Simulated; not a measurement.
# CuZr2Sb3, r2SCAN: a self-consistent calculation at fixed positions

Program: an electronic-structure code (development build), plane waves with its own PAW datasets. The cell is a crystal's, with a point defect. It was generated, and needn't be a real material.

## Input

Lengths are in Å, energies in eV and positions fractional. Keys for the starting density, mixing and convergence are left out.

```yaml
crystal:
  lattice:
    - [3.991608, -0.002069, -0.029618]
    - [-0.002069, 4.06026, -0.033956]
    - [-0.065372, -0.074946, 8.841725]
  atoms:
    - { symbol: Cu, position: [0.988075, 0.989856, 0.999079] }
    - { symbol: Zr, position: [0.992017, 0.492035, 0.72327] }
    - { symbol: Sb, position: [0.505479, 0.016456, 0.253819] }
    - { symbol: Sb, position: [0.502765, 0.496879, 0.010492] }
    - { symbol: Zr, position: [0.000613, 0.484528, 0.380691] }
    - { symbol: Sb, position: [0.489352, 0.99862, 0.633084] }
kpoints:
  mp_grid: { grid: [5, 5, 2], shift: [0.5, 0.0, 0.0] }
magnetization:
  spin_polarized: false
scf:
  occupations: { method: fermi_dirac }
  lower_state_search: "off"
hamiltonian:
  pseudopotentials: { kind: paw }
  xc: r2scan
basis:
  ecutwfc: 500
```

## Result

- Free energy: -34519.3834 eV per cell, -5753.2306 eV per atom (its zero depends on the PAW datasets)
- Energy extrapolated to zero smearing: -34519.3071 eV per cell
- Valence electrons: 88
- k-points at the start of the run: 26
- Spin: not polarised

Electrons near each atom are the smooth valence density's integral over a sphere (radii in Å: Cu 1.40, Zr 1.40, Sb 1.40). The spheres may overlap, only waves up to 11 Å⁻¹ are summed, and the values aren't ionic charges.

| Atom | Electrons |
|---|---|
| Cu 1 | 18.31 |
| Zr 2 | 9.96 |
| Sb 3 | 13.21 |
| Sb 4 | 13.08 |
| Zr 5 | 9.87 |
| Sb 6 | 13.20 |

Long-wave Fourier components of the smooth valence density, as its integral over the cell times exp(-iG·r), in electrons:

| h k l | d, Å | Re | Im |
|---|---|---|---|
| 0 0 1 | 8.840 | 12.8 | -1.01 |
| 0 0 2 | 4.420 | 8.14 | -6.60 |
| 0 1 0 | 4.060 | 11.5 | -1.40 |
| 1 0 0 | 3.991 | -0.86 | 1.41 |
| 0 1 -1 | 3.713 | 6.11 | 5.46 |
| 0 1 1 | 3.666 | 3.52 | -2.68 |
| 1 0 -1 | 3.658 | 5.66 | -3.89 |
| 1 0 1 | 3.618 | 6.68 | 7.37 |
| 0 1 -2 | 3.015 | 0.42 | 12.8 |
| 1 0 -2 | 2.984 | 11.0 | -12.7 |
| 0 1 2 | 2.965 | 1.60 | -8.80 |
| 0 0 3 | 2.947 | 37.2 | 3.22 |
| 1 0 2 | 2.941 | 10.0 | 14.0 |
| 1 -1 0 | 2.848 | -5.21 | -0.66 |

This state isn't known to be the ground state.
